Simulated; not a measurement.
# MgSbCu, PBE with spin-orbit coupling: a self-consistent calculation at fixed positions

Program: an electronic-structure code (development build), plane waves with its own PAW datasets. The cell is a known structure type with other elements put in, then strained and with its atoms displaced. It was generated, and needn't be a real material.

## Input

Lengths are in Å, energies in eV and positions fractional. Keys for the starting density, mixing and convergence are left out.

```yaml
crystal:
  lattice:
    - [0.016426, 3.349847, 3.237361]
    - [3.250098, 0.045951, 3.207836]
    - [3.28146, 3.351684, 0.014589]
  atoms:
    - { symbol: Mg, position: [0.545175, 0.442405, 0.497873] }
    - { symbol: Sb, position: [0.29679, 0.205009, 0.260987] }
    - { symbol: Cu, position: [0.999726, 0.012511, 0.987806], spin: 1, spin_axis: [0.69958, 0.71455, 0.00311] }
kpoints:
  mp_grid: { grid: [5, 5, 5], shift: [0.5, 0.0, 0.0] }
magnetization:
  noncollinear: true
  spin_orbit: true
scf:
  occupations: { method: cold, width: 0.152 }
hamiltonian:
  pseudopotentials: { kind: paw_fr }
  xc: pbe
basis:
  ecutwfc: 420
```

## Result

- Free energy: -15036.5161 eV per cell, -5012.1720 eV per atom (its zero depends on the PAW datasets)
- Energy extrapolated to zero smearing: -15036.5162 eV per cell
- Valence electrons: 44
- k-points at the start of the run: 125
- Spin: spinor wavefunctions, with every site's spin moment under 0.01 μB

Electrons near each atom are the smooth valence density's integral over a sphere (radii in Å: Mg 1.40, Sb 1.40, Cu 1.40). The spheres may overlap, only waves up to 11 Å⁻¹ are summed, and the values aren't ionic charges.

| Atom | Electrons |
|---|---|
| Mg 1 | 8.89 |
| Sb 2 | 13.27 |
| Cu 3 | 18.25 |

Long-wave Fourier components of the smooth valence density, as the integral over the cell of the density times exp(-iG·r), in electrons:

| h k l | d, Å | Re | Im |
|---|---|---|---|
| 1 1 1 | 3.800 | 9.09 | 9.83 |
| 0 0 1 | 3.778 | 7.41 | -9.40 |
| 1 0 0 | 3.776 | 5.44 | -7.88 |
| 0 1 0 | 3.730 | 11.5 | -14.0 |
| 1 0 1 | 3.327 | 13.2 | 2.70 |
| 0 1 1 | 3.257 | 12.6 | 0.61 |
| 1 1 0 | 3.215 | 12.8 | -0.48 |
| 1 1 2 | 2.345 | 25.8 | 0.61 |
| 2 1 1 | 2.328 | 25.3 | -3.68 |
| 1 -1 0 | 2.311 | 23.3 | -6.45 |
| 0 1 -1 | 2.297 | 24.7 | 2.50 |
| 1 0 -1 | 2.294 | 25.1 | -4.27 |
| 1 2 1 | 2.283 | 24.7 | 3.07 |
| 2 1 2 | 2.011 | 3.23 | -3.32 |

This state isn't known to be the ground state.
